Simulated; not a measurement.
# Co2S8Sc4, r2SCAN: a self-consistent calculation at fixed positions

Program: an electronic-structure code (development build), plane waves with its own PAW datasets. The cell is a known structure type with other elements put in, then strained and with its atoms displaced. It was generated, and needn't be a real material.

## Input

Lengths are in Å, energies in eV and positions fractional. Keys for the starting density, mixing and convergence are left out.

```yaml
crystal:
  lattice:
    - [0.136412, 5.622473, 5.283143]
    - [5.215666, 0.09711, 5.322446]
    - [5.081253, 5.527363, 0.231523]
  atoms:
    - { symbol: Co, position: [0.115797, 0.153758, 0.116612] }
    - { symbol: Co, position: [0.876197, 0.867531, 0.872702] }
    - { symbol: S, position: [0.250499, 0.259358, 0.251819] }
    - { symbol: S, position: [0.276931, 0.728165, 0.741403] }
    - { symbol: S, position: [0.250874, 0.250265, 0.73662] }
    - { symbol: S, position: [0.748876, 0.262729, 0.764767] }
    - { symbol: S, position: [0.751858, 0.263624, 0.246776] }
    - { symbol: S, position: [0.748098, 0.741779, 0.745464] }
    - { symbol: S, position: [0.254634, 0.763754, 0.247235] }
    - { symbol: S, position: [0.729953, 0.739669, 0.289793] }
    - { symbol: Sc, position: [0.494959, 0.517259, 0.508809] }
    - { symbol: Sc, position: [0.99129, 0.501755, 0.519277] }
    - { symbol: Sc, position: [0.50511, 0.501632, 0.997207] }
    - { symbol: Sc, position: [0.480544, 0.013943, 0.506705] }
kpoints:
  mp_grid: { grid: [3, 3, 3], shift: [0.0, 0.5, 0.5] }
magnetization:
  spin_polarized: false
scf:
  occupations: { method: gaussian, width: 0.2693 }
  lower_state_search: "off"
hamiltonian:
  pseudopotentials: { kind: paw }
  xc: r2scan
basis:
  ecutwfc: 500
```

## Result

- Free energy: -26090.3034 eV per cell, -1863.5931 eV per atom (its zero depends on the PAW datasets)
- Energy extrapolated to zero smearing: -26090.0198 eV per cell
- Valence electrons: 126
- k-points at the start of the run: 14
- Spin: not polarised

Electrons near each atom are the smooth valence density's integral over a sphere (radii in Å: Co 1.39, S 1.32, Sc 1.40). The spheres may overlap, only waves up to 11 Å⁻¹ are summed, and the values aren't ionic charges.

| Atom | Electrons |
|---|---|
| Co 1 | 16.54 |
| Co 2 | 16.19 |
| S 3 | 5.41 |
| S 4 | 5.52 |
| S 5 | 5.50 |
| S 6 | 5.45 |
| S 7 | 5.41 |
| S 8 | 5.48 |
| S 9 | 5.34 |
| S 10 | 5.46 |
| Sc 11 | 9.71 |
| Sc 12 | 9.61 |
| Sc 13 | 9.62 |
| Sc 14 | 9.57 |

Long-wave Fourier components of the smooth valence density, as its integral over the cell times exp(-iG·r), in electrons:

| h k l | d, Å | Re | Im |
|---|---|---|---|
| 1 1 1 | 6.249 | -3.42 | 0.40 |
| 0 1 0 | 6.105 | -1.05 | -0.91 |
| 1 0 0 | 6.022 | 2.69 | 0.03 |
| 0 0 1 | 5.885 | 2.71 | 2.96 |
| 1 0 1 | 5.524 | 1.46 | 0.93 |
| 1 1 0 | 5.179 | -2.38 | -4.00 |
| 0 1 1 | 5.075 | -2.95 | -3.63 |
| 2 1 1 | 3.848 | -27.5 | -2.10 |
| 1 -1 0 | 3.739 | 27.3 | 1.91 |
| 1 1 2 | 3.735 | -27.3 | 0.44 |
| 1 2 1 | 3.724 | -27.2 | -1.38 |
| 0 1 -1 | 3.712 | 27.1 | -2.39 |
| 1 0 -1 | 3.533 | 27.1 | 0.76 |
| 2 1 2 | 3.334 | -31.9 | 1.92 |

This state isn't known to be the ground state.
